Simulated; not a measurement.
# Sc2Fe2O6, PBE: a self-consistent calculation at fixed positions

Program: an electronic-structure code (development build), plane waves with its own PAW datasets. The cell matches entry 4122825 of the Crystallography Open Database, at 0.973 times its volume per atom.

## Input

Lengths are in Å, energies in eV and positions fractional. Keys for the starting density, mixing and convergence are left out.

```yaml
crystal:
  lattice:
    - [2.574363, 4.458926, 0.0]
    - [-2.574363, 4.458926, 0.0]
    - [0.0, -2.972614, 4.602456]
  atoms:
    - { symbol: Sc, position: [0.2105, 0.2105, 0.6315] }
    - { symbol: Sc, position: [0.7105, 0.7105, 0.1315] }
    - { symbol: Fe, position: [0.0, 0.0, 0.0] }
    - { symbol: Fe, position: [0.5, 0.5, 0.5] }
    - { symbol: O, position: [0.1205, 0.3997, 0.3135] }
    - { symbol: O, position: [0.7933, 0.1205, 0.3135] }
    - { symbol: O, position: [0.3997, 0.7933, 0.3135] }
    - { symbol: O, position: [0.2933, 0.8997, 0.8135] }
    - { symbol: O, position: [0.8997, 0.6205, 0.8135] }
    - { symbol: O, position: [0.6205, 0.2933, 0.8135] }
kpoints:
  mp_grid: { grid: [4, 4, 4], shift: [0.0, 0.0, 0.0] }
magnetization:
  spin_polarized: false
scf:
  occupations: { method: fermi_dirac }
  lower_state_search: "off"
hamiltonian:
  pseudopotentials: { kind: paw }
  xc: pbe
basis:
  ecutwfc: 420
```

## Result

- Free energy: -16644.3901 eV per cell, -1664.4390 eV per atom (its zero depends on the PAW datasets)
- Energy extrapolated to zero smearing: -16644.2001 eV per cell
- Valence electrons: 90
- k-points at the start of the run: 13
- Spin: not polarised

Electrons near each atom are the smooth valence density's integral over a sphere (radii in Å: Sc 1.40, Fe 1.40, O 0.95). The spheres may overlap, only waves up to 11 Å⁻¹ are summed, and the values aren't ionic charges.

| Atom | Electrons |
|---|---|
| Sc 1 | 10.18 |
| Sc 2 | 10.18 |
| Fe 3 | 16.14 |
| Fe 4 | 16.14 |
| O 5 | 5.71 |
| O 6 | 5.71 |
| O 7 | 5.71 |
| O 8 | 5.71 |
| O 9 | 5.71 |
| O 10 | 5.71 |

Long-wave Fourier components of the smooth valence density, as its integral over the cell times exp(-iG·r), in electrons:

| h k l | d, Å | Re | Im |
|---|---|---|---|
| 1 0 -1 | 3.746 | 14.3 | 10.0 |
| 1 1 0 | 3.746 | 14.3 | -10.0 |
| 0 1 -1 | 3.746 | 14.3 | 10.0 |
| 0 1 1 | 2.729 | 24.6 | 9.36 |
| 1 0 1 | 2.729 | 24.6 | 9.36 |
| 1 1 -2 | 2.729 | 24.6 | -9.36 |
| 2 1 -1 | 2.574 | 20.1 | 0.00 |
| 1 2 -1 | 2.574 | 20.1 | 0.00 |
| 1 -1 0 | 2.574 | 20.1 | 0.00 |
| 0 0 2 | 2.301 | 3.20 | 5.69 |
| 2 1 0 | 2.247 | -16.1 | 6.77 |
| 2 1 -2 | 2.247 | 16.1 | 6.77 |
| 1 2 0 | 2.247 | 16.1 | -6.77 |
| 1 2 -2 | 2.247 | -16.1 | -6.77 |

This state isn't known to be the ground state.
